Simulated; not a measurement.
# NiF3Na, PBE +U: a self-consistent calculation at fixed positions

Program: an electronic-structure code (development build), plane waves with its own PAW datasets. The cell is a known structure type with other elements put in, at an estimated volume. It was generated, and needn't be a real material.

## Input

Lengths are in Å, energies in eV and positions fractional. Keys for the starting density, mixing and convergence are left out.

```yaml
crystal:
  lattice:
    - [4.10705959, 0.0, 0.0]
    - [0.0, 4.10705959, 0.0]
    - [0.0, 0.0, 4.10705959]
  atoms:
    - { symbol: Ni, position: [0.0, 0.0, 0.0], spin: 2.0 }
    - { symbol: F, position: [0.5, 0.0, 0.0] }
    - { symbol: F, position: [0.0, 0.5, 0.0] }
    - { symbol: F, position: [0.0, 0.0, 0.5] }
    - { symbol: Na, position: [0.5, 0.5, 0.5] }
kpoints:
  mp_grid: { grid: [5, 5, 5], shift: [0.0, 0.0, 0.0] }
magnetization:
  spin_polarized: true
scf:
  occupations: { method: fermi_dirac, width: 0.0372 }
hamiltonian:
  pseudopotentials: { kind: paw }
  xc: pbe
  hubbard:
    projectors: all-electron-ortho-atomic
    sites: [{ species: Ni, l: d, u_eff: 6.68 }]
basis:
  ecutwfc: 420
```

## Result

- Free energy: -9752.4503 eV per cell, -1950.4901 eV per atom (its zero depends on the PAW datasets)
- Energy extrapolated to zero smearing: -9752.4503 eV per cell
- Valence electrons: 48
- k-points at the start of the run: 10
- Spin: collinear
- Total spin moment of the cell: about 2.0 μB

Electrons near each atom are the smooth valence density's integral over a sphere (radii in Å: Ni 1.38, F 0.96, Na 1.40). The spheres may overlap, only waves up to 11 Å⁻¹ are summed, and the values aren't ionic charges. The spin moments are the program's own, from other spheres that don't overlap.

| Atom | Electrons | Spin moment, μB |
|---|---|---|
| Ni 1 | 17.28 | 1.79 |
| F 2 | 6.70 | 0.04 |
| F 3 | 6.70 | 0.04 |
| F 4 | 6.70 | 0.04 |
| Na 5 | 8.06 | 0.00 |

Eigenvalues of the Hubbard occupation matrices (spin up; spin down):

- Ni 1 3d: 1.00 1.00 1.00 1.00 1.00; 0.08 0.08 1.00 1.00 1.00

Long-wave Fourier components of the smooth valence density, as the integral over the cell of the density times exp(-iG·r), in electrons:

| h k l | d, Å | Re | Im |
|---|---|---|---|
| 0 0 1 | 4.107 | 13.9 | 0.00 |
| 0 1 0 | 4.107 | 13.9 | 0.00 |
| 1 0 0 | 4.107 | 13.9 | 0.00 |
| 0 1 1 | 2.904 | 14.3 | 0.00 |
| 0 1 -1 | 2.904 | 14.3 | 0.00 |
| 1 0 1 | 2.904 | 14.3 | 0.00 |
| 1 0 -1 | 2.904 | 14.3 | 0.00 |
| 1 1 0 | 2.904 | 14.3 | 0.00 |
| 1 -1 0 | 2.904 | 14.3 | 0.00 |
| 1 1 1 | 2.371 | -8.23 | 0.00 |
| 1 1 -1 | 2.371 | -8.23 | 0.00 |
| 1 -1 1 | 2.371 | -8.23 | 0.00 |
| 1 -1 -1 | 2.371 | -8.23 | 0.00 |
| 0 0 2 | 2.054 | 28.4 | 0.00 |

This state isn't known to be the ground state.
